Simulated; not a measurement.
# Cr2O6Sr2, PBE +U: a self-consistent calculation at fixed positions

Program: an electronic-structure code (development build), plane waves with its own PAW datasets. The cell is a known structure type with other elements put in, at an estimated volume. It was generated, and needn't be a real material.

## Input

Lengths are in Å, energies in eV and positions fractional. Keys for the starting density, mixing and convergence are left out.

```yaml
crystal:
  lattice:
    - [3.78605483, 0.0, 0.0]
    - [0.0, 3.78605483, 0.0]
    - [0.0, 0.0, 7.57210967]
  symmetry: { detect: false, time_reversal: true }
  atoms:
    - { symbol: Cr, position: [0.0, 0.0, 0.0], spin: 2.0 }
    - { symbol: Cr, position: [0.0, 0.0, 0.5], spin: 2.0 }
    - { symbol: O, position: [0.5, 0.0, 0.0] }
    - { symbol: O, position: [0.5, 0.0, 0.5] }
    - { symbol: O, position: [0.0, 0.5, 0.0] }
    - { symbol: O, position: [0.0, 0.5, 0.5] }
    - { symbol: O, position: [0.0, 0.0, 0.25] }
    - { symbol: O, position: [0.0, 0.0, 0.75] }
    - { symbol: Sr, position: [0.5, 0.5, 0.25] }
    - { symbol: Sr, position: [0.5, 0.5, 0.75] }
kpoints:
  mp_grid: { grid: [5, 5, 3], shift: [0.0, 0.0, 0.5] }
magnetization:
  spin_polarized: true
scf:
  occupations: { method: fermi_dirac }
hamiltonian:
  pseudopotentials: { kind: paw }
  xc: pbe
  hubbard:
    projectors: all-electron-ortho-atomic
    sites: [{ species: Cr, l: d, u_eff: 2.09 }]
basis:
  ecutwfc: 420
```

## Result

- Free energy: -17253.5519 eV per cell, -1725.3552 eV per atom (its zero depends on the PAW datasets)
- Energy extrapolated to zero smearing: -17253.4623 eV per cell
- Valence electrons: 84
- k-points at the start of the run: 38
- Spin: collinear
- Total spin moment of the cell: about 0.0 μB

Electrons near each atom are the smooth valence density's integral over a sphere (radii in Å: Cr 1.40, O 0.95, Sr 1.40). The spheres may overlap, only waves up to 11 Å⁻¹ are summed, and the values aren't ionic charges. The spin moments are the program's own, from other spheres that don't overlap.

| Atom | Electrons | Spin moment, μB |
|---|---|---|
| Cr 1 | 14.88 | 1.65 |
| Cr 2 | 14.88 | -1.65 |
| O 3 | 5.75 | -0.06 |
| O 4 | 5.75 | 0.06 |
| O 5 | 5.75 | -0.06 |
| O 6 | 5.75 | 0.06 |
| O 7 | 5.77 | 0.00 |
| O 8 | 5.77 | 0.00 |
| Sr 9 | 8.13 | 0.00 |
| Sr 10 | 8.13 | 0.00 |

Long-wave Fourier components of the smooth valence density, as its integral over the cell times exp(-iG·r), in electrons:

| h k l | d, Å | Re | Im |
|---|---|---|---|
| 0 0 2 | 3.786 | 19.1 | 0.00 |
| 0 1 0 | 3.786 | 19.2 | 0.00 |
| 1 0 0 | 3.786 | 19.2 | 0.00 |
| 0 1 2 | 2.677 | 16.7 | 0.00 |
| 0 1 -2 | 2.677 | 16.7 | 0.00 |
| 1 0 2 | 2.677 | 16.7 | 0.00 |
| 1 0 -2 | 2.677 | 16.7 | 0.00 |
| 1 1 0 | 2.677 | 16.7 | 0.00 |
| 1 -1 0 | 2.677 | 16.7 | 0.00 |
| 1 1 2 | 2.186 | -11.8 | 0.00 |
| 1 1 -2 | 2.186 | -11.8 | 0.00 |
| 1 -1 2 | 2.186 | -11.8 | 0.00 |
| 1 -1 -2 | 2.186 | -11.8 | 0.00 |
| 0 0 4 | 1.893 | 33.0 | 0.00 |

This state isn't known to be the ground state.
